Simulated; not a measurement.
# Ti4Si4, a composed functional: a self-consistent calculation at fixed positions

Program: an electronic-structure code (development build), plane waves with its own PAW datasets. The cell is disordered. It was generated, and needn't be a real material.

## Input

Lengths are in Å, energies in eV and positions fractional. Keys for the starting density, mixing and convergence are left out.

```yaml
crystal:
  lattice:
    - [4.18641, -0.3095, 0.253019]
    - [0.444619, 5.220879, -0.533007]
    - [-0.382582, -0.233307, 5.656901]
  atoms:
    - { symbol: Ti, position: [0.985889, 0.908364, 0.431783] }
    - { symbol: Ti, position: [0.493096, 0.669667, 0.168881] }
    - { symbol: Si, position: [0.784893, 0.289839, 0.891542] }
    - { symbol: Si, position: [0.914997, 0.431975, 0.37113] }
    - { symbol: Si, position: [0.991681, 0.678325, 0.931014] }
    - { symbol: Si, position: [0.220792, 0.307781, 0.654545] }
    - { symbol: Ti, position: [0.33435, 0.169217, 0.138026] }
    - { symbol: Ti, position: [0.48836, 0.838028, 0.729309] }
kpoints:
  mp_grid: { grid: [4, 4, 3], shift: [0.0, 0.0, 0.5] }
magnetization:
  spin_polarized: false
scf:
  occupations: { method: fermi_dirac }
  lower_state_search: "off"
hamiltonian:
  pseudopotentials: { kind: paw }
  xc: { exchange: { slater: 0.67, rpw86: 0.33 }, correlation: pbe }
basis:
  ecutwfc: 420
```

## Result

- Free energy: -12280.6547 eV per cell, -1535.0818 eV per atom (its zero depends on the PAW datasets)
- Energy extrapolated to zero smearing: -12280.5246 eV per cell
- Valence electrons: 64
- k-points at the start of the run: 26
- Spin: not polarised

Electrons near each atom are the smooth valence density's integral over a sphere (radii in Å: Ti 1.40, Si 1.40). The spheres may overlap, only waves up to 11 Å⁻¹ are summed, and the values aren't ionic charges.

| Atom | Electrons |
|---|---|
| Ti 1 | 11.11 |
| Ti 2 | 11.28 |
| Si 3 | 3.75 |
| Si 4 | 3.63 |
| Si 5 | 3.76 |
| Si 6 | 3.70 |
| Ti 7 | 11.09 |
| Ti 8 | 11.03 |

Long-wave Fourier components of the smooth valence density, as its integral over the cell times exp(-iG·r), in electrons:

| h k l | d, Å | Re | Im |
|---|---|---|---|
| 0 0 1 | 5.613 | 2.21 | -7.63 |
| 0 1 0 | 5.209 | 8.48 | 10.2 |
| 1 0 0 | 4.205 | -8.96 | -6.92 |
| 0 1 -1 | 4.134 | -3.10 | -6.99 |
| 0 1 1 | 3.565 | -9.01 | -2.76 |
| 1 0 -1 | 3.371 | -8.33 | -2.68 |
| 1 0 1 | 3.360 | -16.1 | -4.63 |
| 1 1 0 | 3.279 | -2.82 | -9.00 |
| 1 -1 0 | 3.265 | 7.66 | 2.18 |
| 1 1 -1 | 2.957 | -8.35 | -1.65 |
| 1 -1 1 | 2.939 | -8.64 | -11.4 |
| 0 0 2 | 2.806 | -6.41 | -7.58 |
| 1 1 1 | 2.721 | -3.97 | -8.18 |
| 1 -1 -1 | 2.718 | 3.95 | 11.7 |

This state isn't known to be the ground state.
